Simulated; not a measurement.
# TlNp3, PBE: a self-consistent calculation at fixed positions

Program: an electronic-structure code (development build), plane waves with its own PAW datasets. The cell matches entry 1522519 of the Crystallography Open Database, at 1.012 times its volume per atom.

## Input

Lengths are in Å, energies in eV and positions fractional. Keys for the starting density, mixing and convergence are left out.

```yaml
crystal:
  lattice:
    - [4.731309, 0.0, 0.0]
    - [0.0, 4.731309, 0.0]
    - [0.0, 0.0, 4.731309]
  atoms:
    - { symbol: Tl, position: [0.0, 0.0, 0.0] }
    - { symbol: Np, position: [0.0, 0.5, 0.5] }
    - { symbol: Np, position: [0.5, 0.0, 0.5] }
    - { symbol: Np, position: [0.5, 0.5, 0.0] }
kpoints:
  mp_grid: { grid: [4, 4, 4], shift: [0.0, 0.0, 0.0] }
magnetization:
  spin_polarized: false
scf:
  occupations: { method: fermi_dirac }
  lower_state_search: "off"
hamiltonian:
  pseudopotentials: { kind: paw }
  xc: pbe
basis:
  ecutwfc: 420
```

## Result

- Free energy: -55133.8774 eV per cell, -13783.4694 eV per atom (its zero depends on the PAW datasets)
- Energy extrapolated to zero smearing: -55133.4291 eV per cell
- Valence electrons: 58
- k-points at the start of the run: 10
- Spin: not polarised

Electrons near each atom are the smooth valence density's integral over a sphere (radii in Å: Tl 1.40, Np 1.40). The spheres may overlap, only waves up to 11 Å⁻¹ are summed, and the values aren't ionic charges.

| Atom | Electrons |
|---|---|
| Tl 1 | 11.47 |
| Np 2 | 12.13 |
| Np 3 | 12.13 |
| Np 4 | 12.13 |

Long-wave Fourier components of the smooth valence density, as the integral over the cell of the density times exp(-iG·r), in electrons:

| h k l | d, Å | Re | Im |
|---|---|---|---|
| 0 0 1 | 4.731 | -0.55 | 0.00 |
| 0 1 0 | 4.731 | -0.55 | 0.00 |
| 1 0 0 | 4.731 | -0.55 | 0.00 |
| 0 1 1 | 3.345 | 0.32 | 0.00 |
| 0 1 -1 | 3.345 | 0.32 | 0.00 |
| 1 0 1 | 3.345 | 0.32 | 0.00 |
| 1 0 -1 | 3.345 | 0.32 | 0.00 |
| 1 1 0 | 3.345 | 0.32 | 0.00 |
| 1 -1 0 | 3.345 | 0.32 | 0.00 |
| 1 1 1 | 2.732 | 22.8 | 0.00 |
| 1 1 -1 | 2.732 | 22.8 | 0.00 |
| 1 -1 1 | 2.732 | 22.8 | 0.00 |
| 1 -1 -1 | 2.732 | 22.8 | 0.00 |
| 0 0 2 | 2.366 | 17.7 | 0.00 |

This state isn't known to be the ground state.
